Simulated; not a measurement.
# Cd2Pd3, r2SCAN: a self-consistent calculation at fixed positions

Program: an electronic-structure code (development build), plane waves with its own PAW datasets. The cell is a crystal's, with a point defect. It was generated, and needn't be a real material.

## Input

Lengths are in Å, energies in eV and positions fractional. Keys for the starting density, mixing and convergence are left out.

```yaml
crystal:
  lattice:
    - [-0.070828, 6.80871, -0.003561]
    - [3.37307, -0.035414, -0.067436]
    - [1.788799, 1.687638, -6.032997]
  atoms:
    - { symbol: Cd, position: [0.003611, 0.005147, 0.017681] }
    - { symbol: Cd, position: [0.505294, 0.983474, 0.00028] }
    - { symbol: Pd, position: [0.173233, 0.373728, 0.25095] }
    - { symbol: Pd, position: [0.312502, 0.606974, 0.719937] }
    - { symbol: Pd, position: [0.80712, 0.602909, 0.731382] }
kpoints:
  mp_grid: { grid: [3, 6, 3], shift: [0.5, 0.5, 0.0] }
magnetization:
  spin_polarized: false
scf:
  occupations: { method: methfessel_paxton, width: 0.0191 }
  lower_state_search: "off"
hamiltonian:
  pseudopotentials: { kind: paw }
  xc: r2scan
basis:
  ecutwfc: 500
```

## Result

- Free energy: -37491.6953 eV per cell, -7498.3391 eV per atom (its zero depends on the PAW datasets)
- Energy extrapolated to zero smearing: -37491.6954 eV per cell
- Valence electrons: 94
- k-points at the start of the run: 27
- Spin: not polarised

Electrons near each atom are the smooth valence density's integral over a sphere (radii in Å: Cd 1.40, Pd 1.40). The spheres may overlap, only waves up to 11 Å⁻¹ are summed, and the values aren't ionic charges.

| Atom | Electrons |
|---|---|
| Cd 1 | 18.69 |
| Cd 2 | 18.65 |
| Pd 3 | 17.10 |
| Pd 4 | 17.01 |
| Pd 5 | 17.02 |

Long-wave Fourier components of the smooth valence density, as its integral over the cell times exp(-iG·r), in electrons:

| h k l | d, Å | Re | Im |
|---|---|---|---|
| 1 0 0 | 6.546 | 7.08 | -14.1 |
| 0 0 1 | 5.995 | 30.6 | 13.7 |
| 1 0 1 | 5.187 | -13.7 | -8.25 |
| 1 0 -1 | 3.917 | 13.0 | 9.60 |
| 0 1 1 | 3.279 | 7.20 | -13.6 |
| 2 0 1 | 3.276 | 3.88 | -16.6 |
| 2 0 0 | 3.273 | 2.99 | 5.08 |
| 0 1 0 | 3.211 | -0.18 | 7.21 |
| 1 0 2 | 3.062 | -7.28 | 7.85 |
| 1 -1 0 | 3.008 | 3.74 | 13.1 |
| 0 0 2 | 2.997 | -7.41 | -9.77 |
| 1 1 1 | 2.986 | 3.16 | 7.84 |
| 1 -1 -1 | 2.881 | -10.6 | 5.86 |
| 1 1 0 | 2.772 | -10.0 | 1.06 |

This state isn't known to be the ground state.
